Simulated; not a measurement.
# F6Na2Ni2, PBE +U: a self-consistent calculation at fixed positions

Program: an electronic-structure code (development build), plane waves with its own PAW datasets. The cell is strained, with displaced atoms. It was generated, and needn't be a real material.

## Input

Lengths are in Å, energies in eV and positions fractional. Keys for the starting density, mixing and convergence are left out.

```yaml
crystal:
  lattice:
    - [2.966899, 0.005398, 0.008115]
    - [1.474478, -4.899222, 0.00815]
    - [-0.019848, 0.006023, -7.320142]
  symmetry: { detect: false, time_reversal: true }
  atoms:
    - { symbol: F, position: [0.914695, 0.147535, 0.743674] }
    - { symbol: F, position: [0.073715, 0.861033, 0.252486] }
    - { symbol: F, position: [0.605441, 0.753206, 0.946615] }
    - { symbol: F, position: [0.377431, 0.239242, 0.435764] }
    - { symbol: F, position: [0.371768, 0.241388, 0.057027] }
    - { symbol: F, position: [0.602708, 0.745201, 0.570476] }
    - { symbol: Na, position: [0.243957, 0.490815, 0.744977] }
    - { symbol: Na, position: [0.738723, 0.512328, 0.246123] }
    - { symbol: Ni, position: [0.004802, 0.011779, 0.996197], spin: 2.0 }
    - { symbol: Ni, position: [0.978169, 0.001563, 0.500218], spin: 2.0 }
kpoints:
  mp_grid: { grid: [6, 4, 3], shift: [0.0, 0.5, 0.5] }
magnetization:
  spin_polarized: true
scf:
  occupations: { method: fermi_dirac }
  lower_state_search: standard
hamiltonian:
  pseudopotentials: { kind: paw }
  xc: pbe
  hubbard:
    projectors: all-electron-ortho-atomic
    sites:
      - { species: Ni, l: d, u_eff: 5.73 }
      - { species: F, l: p, u_eff: 0.0 }
    v: [{ species: [Ni, F], l: [d, p], v: 0.58, r_cut: 2.241 }]
basis:
  ecutwfc: 420
```

## Result

- Free energy: -19505.2656 eV per cell, -1950.5266 eV per atom (its zero depends on the PAW datasets)
- Energy extrapolated to zero smearing: -19505.2656 eV per cell
- Valence electrons: 96
- k-points at the start of the run: 36
- Spin: collinear
- Total spin moment of the cell: about 0.0 μB

Electrons near each atom are the smooth valence density's integral over a sphere (radii in Å: F 0.96, Na 1.40, Ni 1.38). The spheres may overlap, only waves up to 11 Å⁻¹ are summed, and the values aren't ionic charges. The spin moments are the program's own, from other spheres that don't overlap.

| Atom | Electrons | Spin moment, μB |
|---|---|---|
| F 1 | 6.78 | 0.00 |
| F 2 | 6.76 | 0.00 |
| F 3 | 6.75 | 0.07 |
| F 4 | 6.77 | -0.07 |
| F 5 | 6.78 | 0.07 |
| F 6 | 6.75 | -0.07 |
| Na 7 | 8.45 | 0.00 |
| Na 8 | 8.39 | 0.00 |
| Ni 9 | 18.00 | 1.68 |
| Ni 10 | 17.99 | -1.69 |

Long-wave Fourier components of the smooth valence density, as the integral over the cell of the density times exp(-iG·r), in electrons:

| h k l | d, Å | Re | Im |
|---|---|---|---|
| 0 0 1 | 7.320 | -0.06 | 0.52 |
| 0 1 0 | 4.902 | 24.8 | -1.33 |
| 0 1 -1 | 4.076 | -1.45 | -0.43 |
| 0 1 1 | 4.070 | 1.48 | -0.89 |
| 0 0 2 | 3.660 | 19.8 | -0.97 |
| 0 1 -2 | 2.935 | 32.6 | -2.68 |
| 0 1 2 | 2.930 | 34.0 | 0.24 |
| 1 0 0 | 2.843 | 19.1 | 0.65 |
| 1 1 0 | 2.837 | 20.6 | -1.09 |
| 1 0 -1 | 2.654 | -2.87 | -2.24 |
| 1 1 -1 | 2.650 | 2.22 | -3.55 |
| 1 0 1 | 2.646 | 2.45 | -1.39 |
| 1 1 1 | 2.640 | -3.68 | -2.90 |
| 0 2 0 | 2.451 | 14.6 | -3.42 |

This state isn't known to be the ground state.
